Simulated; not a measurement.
# Lu2K2S2, RPBE: a self-consistent calculation at fixed positions

Program: an electronic-structure code (development build), plane waves with its own PAW datasets. The cell is a known structure type with other elements put in, then strained and with its atoms displaced. It was generated, and needn't be a real material.

## Input

Lengths are in Å, energies in eV and positions fractional. Keys for the starting density, mixing and convergence are left out.

```yaml
crystal:
  lattice:
    - [4.796222, 0.01217, 0.005429]
    - [0.01217, 4.75813, -0.028395]
    - [0.008702, -0.045518, 7.540839]
  atoms:
    - { symbol: Lu, position: [0.742658, 0.261842, 0.999194] }
    - { symbol: Lu, position: [0.229808, 0.722996, 0.9884] }
    - { symbol: K, position: [0.240476, 0.251413, 0.64586] }
    - { symbol: K, position: [0.756681, 0.754244, 0.350821] }
    - { symbol: S, position: [0.263185, 0.258754, 0.198778] }
    - { symbol: S, position: [0.743759, 0.761835, 0.799462] }
kpoints:
  mp_grid: { grid: [4, 4, 3], shift: [0.5, 0.0, 0.5] }
magnetization:
  spin_polarized: false
scf:
  occupations: { method: gaussian, width: 0.0722 }
  lower_state_search: "off"
hamiltonian:
  pseudopotentials: { kind: paw }
  xc: rpbe
basis:
  ecutwfc: 420
```

## Result

- Free energy: -34388.1845 eV per cell, -5731.3641 eV per atom (its zero depends on the PAW datasets)
- Energy extrapolated to zero smearing: -34388.1758 eV per cell
- Valence electrons: 80
- k-points at the start of the run: 24
- Spin: not polarised

Electrons near each atom are the smooth valence density's integral over a sphere (radii in Å: Lu 1.40, K 1.40, S 1.32). The spheres may overlap, only waves up to 11 Å⁻¹ are summed, and the values aren't ionic charges.

| Atom | Electrons |
|---|---|
| Lu 1 | 22.93 |
| Lu 2 | 22.94 |
| K 3 | 7.89 |
| K 4 | 7.88 |
| S 5 | 5.31 |
| S 6 | 5.33 |

Long-wave Fourier components of the smooth valence density, as its integral over the cell times exp(-iG·r), in electrons:

| h k l | d, Å | Re | Im |
|---|---|---|---|
| 0 0 1 | 7.540 | 40.3 | 1.73 |
| 1 0 0 | 4.796 | 1.86 | 0.15 |
| 0 1 0 | 4.758 | -4.93 | -0.28 |
| 1 0 1 | 4.051 | 5.05 | 0.66 |
| 0 1 -1 | 4.046 | -6.25 | -0.26 |
| 1 0 -1 | 4.043 | -2.88 | -0.17 |
| 0 1 1 | 4.002 | -3.52 | -0.19 |
| 0 0 2 | 3.770 | 29.2 | 2.90 |
| 1 1 0 | 3.386 | 18.1 | 5.54 |
| 1 -1 0 | 3.369 | -18.7 | -0.84 |
| 1 1 -1 | 3.097 | 38.3 | 3.41 |
| 1 -1 1 | 3.088 | -40.0 | -2.88 |
| 1 1 1 | 3.081 | 39.0 | 6.04 |
| 1 -1 -1 | 3.064 | -38.3 | -0.03 |

This state isn't known to be the ground state.
